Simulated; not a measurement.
# SeS5P2Tl2, a composed functional: a self-consistent calculation at fixed positions

Program: an electronic-structure code (development build), plane waves with its own PAW datasets. The cell is a crystal's, with a point defect. It was generated, and needn't be a real material.

## Input

Lengths are in Å, energies in eV and positions fractional. Keys for the starting density, mixing and convergence are left out.

```yaml
crystal:
  lattice:
    - [-0.006488, 7.030361, 0.038287]
    - [3.965385, -3.493862, 4.577143]
    - [3.987062, 3.486396, -4.601913]
  atoms:
    - { symbol: Se, position: [0.481063, 0.333955, 0.308366] }
    - { symbol: S, position: [0.515138, 0.728446, 0.700406] }
    - { symbol: P, position: [0.358954, 0.318509, 0.637857] }
    - { symbol: P, position: [0.665098, 0.6749, 0.365219] }
    - { symbol: Tl, position: [0.028641, 0.702053, 0.677902] }
    - { symbol: Tl, position: [0.983527, 0.287668, 0.297953] }
    - { symbol: S, position: [0.411656, 0.200941, 0.79382] }
    - { symbol: S, position: [0.963297, 0.224306, 0.744953] }
    - { symbol: S, position: [0.528851, 0.781339, 0.215727] }
    - { symbol: S, position: [0.019291, 0.785779, 0.250236] }
kpoints:
  mp_grid: { grid: [3, 3, 3], shift: [0.5, 0.5, 0.0] }
magnetization:
  spin_polarized: false
scf:
  occupations: { method: fermi_dirac }
  lower_state_search: "off"
hamiltonian:
  pseudopotentials: { kind: paw }
  xc: { exchange: { rpbe: 0.73, slater: 0.27 }, correlation: lyp }
basis:
  ecutwfc: 420
```

## Result

- Free energy: -34063.2854 eV per cell, -3406.3285 eV per atom (its zero depends on the PAW datasets)
- Energy extrapolated to zero smearing: -34063.2819 eV per cell
- Valence electrons: 82
- k-points at the start of the run: 14
- Spin: not polarised

Electrons near each atom are the smooth valence density's integral over a sphere (radii in Å: Se 1.40, S 1.32, P 1.39, Tl 1.40). The spheres may overlap, only waves up to 11 Å⁻¹ are summed, and the values aren't ionic charges.

| Atom | Electrons |
|---|---|
| Se 1 | 15.53 |
| S 2 | 5.41 |
| P 3 | 5.49 |
| P 4 | 5.62 |
| Tl 5 | 11.14 |
| Tl 6 | 11.13 |
| S 7 | 5.60 |
| S 8 | 5.17 |
| S 9 | 5.23 |
| S 10 | 5.42 |

Long-wave Fourier components of the smooth valence density, as its integral over the cell times exp(-iG·r), in electrons:

| h k l | d, Å | Re | Im |
|---|---|---|---|
| 0 0 1 | 6.039 | -17.2 | -9.32 |
| 0 1 0 | 6.003 | -12.5 | -7.59 |
| 1 0 0 | 5.619 | -1.13 | -2.76 |
| 1 -1 1 | 5.561 | -1.10 | -3.69 |
| 1 -1 0 | 5.272 | 9.22 | -6.30 |
| 1 0 1 | 5.262 | 5.83 | 8.42 |
| 0 1 -1 | 4.608 | 18.0 | -4.00 |
| 0 1 1 | 3.976 | -5.15 | 6.79 |
| 2 -1 1 | 3.515 | 21.3 | 0.29 |
| 1 0 -1 | 3.491 | -4.70 | -7.20 |
| 1 1 0 | 3.474 | -0.63 | 7.01 |
| 1 -1 2 | 3.460 | -1.86 | 8.75 |
| 1 -2 1 | 3.449 | 2.84 | -4.56 |
| 1 -1 -1 | 3.254 | -4.43 | 9.41 |

This state isn't known to be the ground state.
